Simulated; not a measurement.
# Sr2PdO3, a composed functional: a self-consistent calculation at fixed positions

Program: an electronic-structure code (development build), plane waves with its own PAW datasets. The cell is strained, with displaced atoms. It was generated, and needn't be a real material.

## Input

Lengths are in Å, energies in eV and positions fractional. Keys for the starting density, mixing and convergence are left out.

```yaml
crystal:
  lattice:
    - [0.050146, 3.43687, -0.038148]
    - [3.892061, 0.056174, 0.027314]
    - [1.926933, 1.815628, -6.300357]
  atoms:
    - { symbol: Sr, position: [0.383949, 0.380517, 0.302278] }
    - { symbol: Sr, position: [0.545225, 0.666392, 0.720431] }
    - { symbol: Pd, position: [0.942695, 0.989489, 0.993761] }
    - { symbol: O, position: [0.945171, 0.476498, 0.994267] }
    - { symbol: O, position: [0.254111, 0.129042, 0.653358] }
    - { symbol: O, position: [0.86375, 0.812133, 0.315427] }
kpoints:
  mp_grid: { grid: [4, 3, 2], shift: [0, 0, 0] }
magnetization:
  spin_polarized: false
scf:
  occupations: { method: fermi_dirac, width: 0.0206 }
hamiltonian:
  pseudopotentials: { kind: paw }
  xc:
    exchange: pbe
    correlation: pbe
    exx: { coeff: 0.18, omega: 0.265 }
basis:
  ecutwfc: 420
```

## Result

The hybrid ran on the mesh above. Its free energy and density were then corrected to a 6×5×3 mesh, by adding the change that a PBE run showed between the two meshes.

- Free energy: -15771.6033 eV per cell, -2628.6006 eV per atom (its zero depends on the PAW datasets)
- Valence electrons: 56
- k-points at the start of the run: 14
- Spin: not polarised

Electrons near each atom are the smooth valence density's integral over a sphere (radii in Å: Sr 1.40, Pd 1.40, O 0.95). The spheres may overlap, only waves up to 11 Å⁻¹ are summed, and the values aren't ionic charges.

| Atom | Electrons |
|---|---|
| Sr 1 | 8.29 |
| Sr 2 | 8.45 |
| Pd 3 | 17.75 |
| O 4 | 5.84 |
| O 5 | 5.75 |
| O 6 | 5.67 |

Long-wave Fourier components of the smooth valence density, as the integral over the cell of the density times exp(-iG·r), in electrons:

| h k l | d, Å | Re | Im |
|---|---|---|---|
| 0 0 1 | 6.293 | 12.1 | 0.59 |
| 0 1 0 | 3.732 | 6.53 | 2.22 |
| 0 1 1 | 3.702 | 6.01 | 3.35 |
| 1 0 1 | 3.333 | 19.4 | 4.49 |
| 1 0 0 | 3.295 | 10.1 | 2.75 |
| 0 0 2 | 3.147 | 3.17 | 1.55 |
| 0 1 -1 | 2.874 | 6.09 | -1.55 |
| 0 1 2 | 2.832 | 6.34 | -4.93 |
| 1 0 2 | 2.688 | 13.3 | 8.23 |
| 1 0 -1 | 2.629 | 11.6 | 9.77 |
| 1 1 1 | 2.613 | 20.8 | 1.87 |
| 1 -1 0 | 2.538 | 18.6 | 0.43 |
| 1 1 2 | 2.420 | -2.08 | 2.80 |
| 1 1 0 | 2.407 | 1.75 | 2.97 |

This state isn't known to be the ground state.
